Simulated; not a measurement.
# Cs2Hg2F6, PBE: a self-consistent calculation at fixed positions

Program: an electronic-structure code (development build), plane waves with its own PAW datasets. The cell is strained, with displaced atoms. It was generated, and needn't be a real material.

## Input

Lengths are in Å, energies in eV and positions fractional. Keys for the starting density, mixing and convergence are left out.

```yaml
crystal:
  lattice:
    - [9.062201, -0.038991, 0.02999]
    - [-0.019495, 4.543226, -0.01336]
    - [0.014995, -0.01336, 4.514782]
  atoms:
    - { symbol: Cs, position: [0.010176, 0.004036, 0.96407] }
    - { symbol: Cs, position: [0.492716, 0.996886, 0.997287] }
    - { symbol: Hg, position: [0.27446, 0.511615, 0.509855] }
    - { symbol: Hg, position: [0.757502, 0.497338, 0.502543] }
    - { symbol: F, position: [0.983535, 0.54853, 0.484551] }
    - { symbol: F, position: [0.524029, 0.445936, 0.471136] }
    - { symbol: F, position: [0.252613, 0.973146, 0.503523] }
    - { symbol: F, position: [0.760282, 0.01406, 0.513819] }
    - { symbol: F, position: [0.238139, 0.485745, 0.943015] }
    - { symbol: F, position: [0.737972, 0.51169, 0.015437] }
kpoints:
  mp_grid: { grid: [2, 4, 4], shift: [0.5, 0.0, 0.0] }
magnetization:
  spin_polarized: false
scf:
  occupations: { method: fermi_dirac, width: 0.0242 }
  lower_state_search: "off"
hamiltonian:
  pseudopotentials: { kind: paw }
  xc: pbe
basis:
  ecutwfc: 420
```

## Result

- Free energy: -43820.3851 eV per cell, -4382.0385 eV per atom (its zero depends on the PAW datasets)
- Energy extrapolated to zero smearing: -43820.3841 eV per cell
- Valence electrons: 100
- k-points at the start of the run: 16
- Spin: not polarised

Electrons near each atom are the smooth valence density's integral over a sphere (radii in Å: Cs 1.40, Hg 1.40, F 0.96). The spheres may overlap, only waves up to 11 Å⁻¹ are summed, and the values aren't ionic charges.

| Atom | Electrons |
|---|---|
| Cs 1 | 6.71 |
| Cs 2 | 6.70 |
| Hg 3 | 18.58 |
| Hg 4 | 18.63 |
| F 5 | 6.69 |
| F 6 | 6.69 |
| F 7 | 6.68 |
| F 8 | 6.68 |
| F 9 | 6.72 |
| F 10 | 6.68 |

Long-wave Fourier components of the smooth valence density, as the integral over the cell of the density times exp(-iG·r), in electrons:

| h k l | d, Å | Re | Im |
|---|---|---|---|
| 1 0 0 | 9.062 | -1.57 | 1.19 |
| 0 1 0 | 4.543 | -33.1 | 1.06 |
| 2 0 0 | 4.531 | -33.3 | 4.63 |
| 0 0 1 | 4.515 | -34.1 | 3.05 |
| 1 -1 0 | 4.075 | -0.23 | -5.61 |
| 1 0 1 | 4.052 | 4.34 | -0.28 |
| 1 1 0 | 4.047 | 3.80 | 1.18 |
| 1 0 -1 | 4.030 | -2.30 | -3.46 |
| 2 -1 0 | 3.222 | 23.1 | -1.01 |
| 0 1 -1 | 3.212 | 21.3 | -1.59 |
| 2 0 1 | 3.209 | 21.5 | -11.1 |
| 2 1 0 | 3.195 | 20.5 | -3.42 |
| 0 1 1 | 3.193 | 21.3 | -0.61 |
| 2 0 -1 | 3.188 | 21.8 | -3.63 |

This state isn't known to be the ground state.
